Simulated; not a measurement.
# CuNiC2O6, r2SCAN: a self-consistent calculation at fixed positions

Program: an electronic-structure code (development build), plane waves with its own PAW datasets. The cell is a known structure type with other elements put in, at an estimated volume. It was generated, and needn't be a real material.

## Input

Lengths are in Å, energies in eV and positions fractional. Keys for the starting density, mixing and convergence are left out.

```yaml
crystal:
  lattice:
    - [2.28485543, 3.95748311, 0.0]
    - [-2.28485543, 3.95748311, 0.0]
    - [0.0, -2.63832241, 4.98743283]
  atoms:
    - { symbol: Cu, position: [0.0, 0.0, 0.0] }
    - { symbol: Ni, position: [0.5, 0.5, 0.5] }
    - { symbol: C, position: [0.2435, 0.2435, 0.7305] }
    - { symbol: C, position: [0.7565, 0.7565, 0.2695] }
    - { symbol: O, position: [0.7618, 0.7662, 0.8367] }
    - { symbol: O, position: [0.3087, 0.7618, 0.8367] }
    - { symbol: O, position: [0.7662, 0.3087, 0.8367] }
    - { symbol: O, position: [0.2382, 0.2338, 0.1633] }
    - { symbol: O, position: [0.6913, 0.2382, 0.1633] }
    - { symbol: O, position: [0.2338, 0.6913, 0.1633] }
kpoints:
  mp_grid: { grid: [5, 5, 4], shift: [0.0, 0.0, 0.5] }
magnetization:
  spin_polarized: false
scf:
  occupations: { method: cold, width: 0.0215 }
  lower_state_search: "off"
hamiltonian:
  pseudopotentials: { kind: paw }
  xc: r2scan
basis:
  ecutwfc: 500
```

## Result

- Free energy: -16354.5514 eV per cell, -1635.4551 eV per atom (its zero depends on the PAW datasets)
- Energy extrapolated to zero smearing: -16354.5512 eV per cell
- Valence electrons: 81
- k-points at the start of the run: 50
- Spin: not polarised

Electrons near each atom are the smooth valence density's integral over a sphere (radii in Å: Cu 1.40, Ni 1.38, C 1.06, O 0.95). The spheres may overlap, only waves up to 11 Å⁻¹ are summed, and the values aren't ionic charges.

| Atom | Electrons |
|---|---|
| Cu 1 | 23.88 |
| Ni 2 | 17.57 |
| C 3 | 2.79 |
| C 4 | 2.79 |
| O 5 | 5.64 |
| O 6 | 5.65 |
| O 7 | 5.65 |
| O 8 | 5.64 |
| O 9 | 5.65 |
| O 10 | 5.65 |

Long-wave Fourier components of the smooth valence density, as its integral over the cell times exp(-iG·r), in electrons:

| h k l | d, Å | Re | Im |
|---|---|---|---|
| 0 0 1 | 4.987 | 16.8 | 0.00 |
| 1 1 -1 | 3.826 | -0.73 | 0.00 |
| 0 1 0 | 3.826 | -0.73 | 0.00 |
| 1 0 0 | 3.826 | -0.73 | 0.00 |
| 0 1 -1 | 3.498 | 32.5 | 0.00 |
| 1 0 -1 | 3.498 | 32.5 | 0.00 |
| 1 1 0 | 3.498 | 32.5 | 0.00 |
| 0 1 1 | 2.718 | 21.6 | 0.00 |
| 1 0 1 | 2.718 | 21.6 | 0.00 |
| 1 1 -2 | 2.718 | 21.6 | 0.00 |
| 0 0 2 | 2.494 | 11.7 | 0.00 |
| 0 1 -2 | 2.387 | 8.77 | 0.00 |
| 1 0 -2 | 2.387 | 8.77 | 0.00 |
| 1 1 1 | 2.387 | 8.77 | 0.00 |

This state isn't known to be the ground state.
